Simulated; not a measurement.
# Si8Ni2La2, PBE: a self-consistent calculation at fixed positions

Program: an electronic-structure code (development build), plane waves with its own PAW datasets. The cell is a slab in vacuum. It was generated, and needn't be a real material.

## Input

Lengths are in Å, energies in eV and positions fractional. Keys for the starting density, mixing and convergence are left out.

```yaml
crystal:
  lattice:
    - [3.936155, 0.0, 0.0]
    - [1.514653, 10.309564, 0.0]
    - [0.0, 0.0, 15.786249]
  atoms:
    - { symbol: Si, position: [0.54804, 0.876271, 0.092949] }
    - { symbol: Si, position: [0.66078, 0.673517, 0.241011] }
    - { symbol: Ni, position: [0.894963, 0.24484, 0.155029] }
    - { symbol: Ni, position: [0.25807, 0.515937, 0.012897] }
    - { symbol: Si, position: [0.446759, 0.119857, 0.186083] }
    - { symbol: Si, position: [0.786818, 0.486698, 0.104377] }
    - { symbol: Si, position: [0.903827, 0.21903, 0.30715] }
    - { symbol: Si, position: [0.369035, 0.291357, 0.060035] }
    - { symbol: La, position: [0.285744, 0.4379, 0.243181] }
    - { symbol: La, position: [0.054434, 0.91554, 0.243814] }
    - { symbol: Si, position: [0.934573, 0.091599, 0.049302] }
    - { symbol: Si, position: [0.136551, 0.688396, 0.122384] }
kpoints:
  mp_grid: { grid: [5, 2, 1], shift: [0.5, 0.5, 0.0] }
magnetization:
  spin_polarized: false
scf:
  occupations: { method: fermi_dirac }
  lower_state_search: "off"
hamiltonian:
  pseudopotentials: { kind: paw }
  xc: pbe
basis:
  ecutwfc: 420
```

## Result

- Free energy: -29263.7543 eV per cell, -2438.6462 eV per atom (its zero depends on the PAW datasets)
- Energy extrapolated to zero smearing: -29263.6427 eV per cell
- Valence electrons: 90
- k-points at the start of the run: 5
- Spin: not polarised

Electrons near each atom are the smooth valence density's integral over a sphere (radii in Å: Si 1.40, Ni 1.38, La 1.40). The spheres may overlap, only waves up to 11 Å⁻¹ are summed, and the values aren't ionic charges.

| Atom | Electrons |
|---|---|
| Si 1 | 2.92 |
| Si 2 | 3.12 |
| Ni 3 | 18.06 |
| Ni 4 | 17.40 |
| Si 5 | 3.32 |
| Si 6 | 3.27 |
| Si 7 | 3.02 |
| Si 8 | 3.18 |
| La 9 | 8.30 |
| La 10 | 8.28 |
| Si 11 | 2.98 |
| Si 12 | 3.18 |

Long-wave Fourier components of the smooth valence density, as its integral over the cell times exp(-iG·r), in electrons:

| h k l | d, Å | Re | Im |
|---|---|---|---|
| 0 0 1 | 15.786 | 45.2 | -57.7 |
| 0 1 0 | 10.310 | -16.1 | -17.3 |
| 0 1 1 | 8.632 | -29.6 | -6.93 |
| 0 1 -1 | 8.632 | -2.19 | -9.56 |
| 0 0 2 | 7.893 | -8.65 | -34.8 |
| 0 1 2 | 6.267 | -27.9 | 7.64 |
| 0 1 -2 | 6.267 | -2.38 | 2.70 |
| 0 0 3 | 5.262 | -3.37 | 1.21 |
| 0 2 0 | 5.155 | 4.29 | 1.83 |
| 0 2 1 | 4.900 | 12.6 | 3.39 |
| 0 2 -1 | 4.900 | 2.48 | -10.7 |
| 0 1 3 | 4.687 | -19.0 | 15.9 |
| 0 1 -3 | 4.687 | -10.3 | 9.32 |
| 0 2 2 | 4.316 | 14.4 | 1.25 |

This state isn't known to be the ground state.
